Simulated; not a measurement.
# Tm2Rh4Ge4, PBE: a self-consistent calculation at fixed positions

Program: an electronic-structure code (development build), plane waves with its own PAW datasets. The cell is a slab in vacuum. It was generated, and needn't be a real material.

## Input

Lengths are in Å, energies in eV and positions fractional. Keys for the starting density, mixing and convergence are left out.

```yaml
crystal:
  lattice:
    - [4.143906, 0.0, 0.0]
    - [-0.169335, 4.093823, 0.0]
    - [0.0, 0.0, 17.831756]
  atoms:
    - { symbol: Tm, position: [0.716653, 0.705956, 0.173976] }
    - { symbol: Tm, position: [0.140986, 0.106919, 0.466476] }
    - { symbol: Rh, position: [0.191714, 0.683, 0.038523] }
    - { symbol: Rh, position: [0.685331, 0.169354, 0.329397] }
    - { symbol: Rh, position: [0.661587, 0.217622, 0.030115] }
    - { symbol: Rh, position: [0.156593, 0.641476, 0.331398] }
    - { symbol: Ge, position: [0.144594, 0.16769, 0.254138] }
    - { symbol: Ge, position: [0.592652, 0.64118, 0.542047] }
    - { symbol: Ge, position: [0.157635, 0.194984, 0.111829] }
    - { symbol: Ge, position: [0.717808, 0.692285, 0.382978] }
kpoints:
  mp_grid: { grid: [4, 5, 1], shift: [0.0, 0.0, 0.0] }
magnetization:
  spin_polarized: false
scf:
  occupations: { method: fermi_dirac }
  lower_state_search: "off"
hamiltonian:
  pseudopotentials: { kind: paw }
  xc: pbe
basis:
  ecutwfc: 420
```

## Result

- Free energy: -68615.4600 eV per cell, -6861.5460 eV per atom (its zero depends on the PAW datasets)
- Energy extrapolated to zero smearing: -68615.0185 eV per cell
- Valence electrons: 170
- k-points at the start of the run: 11
- Spin: not polarised

Electrons near each atom are the smooth valence density's integral over a sphere (radii in Å: Tm 1.40, Rh 1.40, Ge 1.40). The spheres may overlap, only waves up to 11 Å⁻¹ are summed, and the values aren't ionic charges.

| Atom | Electrons |
|---|---|
| Tm 1 | 20.84 |
| Tm 2 | 20.82 |
| Rh 3 | 16.16 |
| Rh 4 | 16.71 |
| Rh 5 | 16.06 |
| Rh 6 | 16.82 |
| Ge 7 | 13.39 |
| Ge 8 | 12.59 |
| Ge 9 | 13.33 |
| Ge 10 | 14.14 |

Long-wave Fourier components of the smooth valence density, as its integral over the cell times exp(-iG·r), in electrons:

| h k l | d, Å | Re | Im |
|---|---|---|---|
| 0 0 1 | 17.832 | -8.62 | -89.7 |
| 0 0 2 | 8.916 | 21.1 | -0.97 |
| 0 0 3 | 5.944 | 10.3 | -25.2 |
| 0 0 4 | 4.458 | 6.84 | -26.2 |
| 1 0 0 | 4.140 | 9.18 | 2.78 |
| 0 1 0 | 4.094 | 2.99 | 3.01 |
| 1 0 1 | 4.033 | 2.88 | -12.7 |
| 1 0 -1 | 4.033 | -5.17 | 12.1 |
| 0 1 1 | 3.990 | -4.56 | -8.46 |
| 0 1 -1 | 3.990 | -6.04 | -1.86 |
| 1 0 2 | 3.755 | -3.18 | -3.85 |
| 1 0 -2 | 3.755 | -5.91 | -17.0 |
| 0 1 2 | 3.720 | 7.54 | 1.50 |
| 0 1 -2 | 3.720 | -1.66 | -9.83 |

This state isn't known to be the ground state.
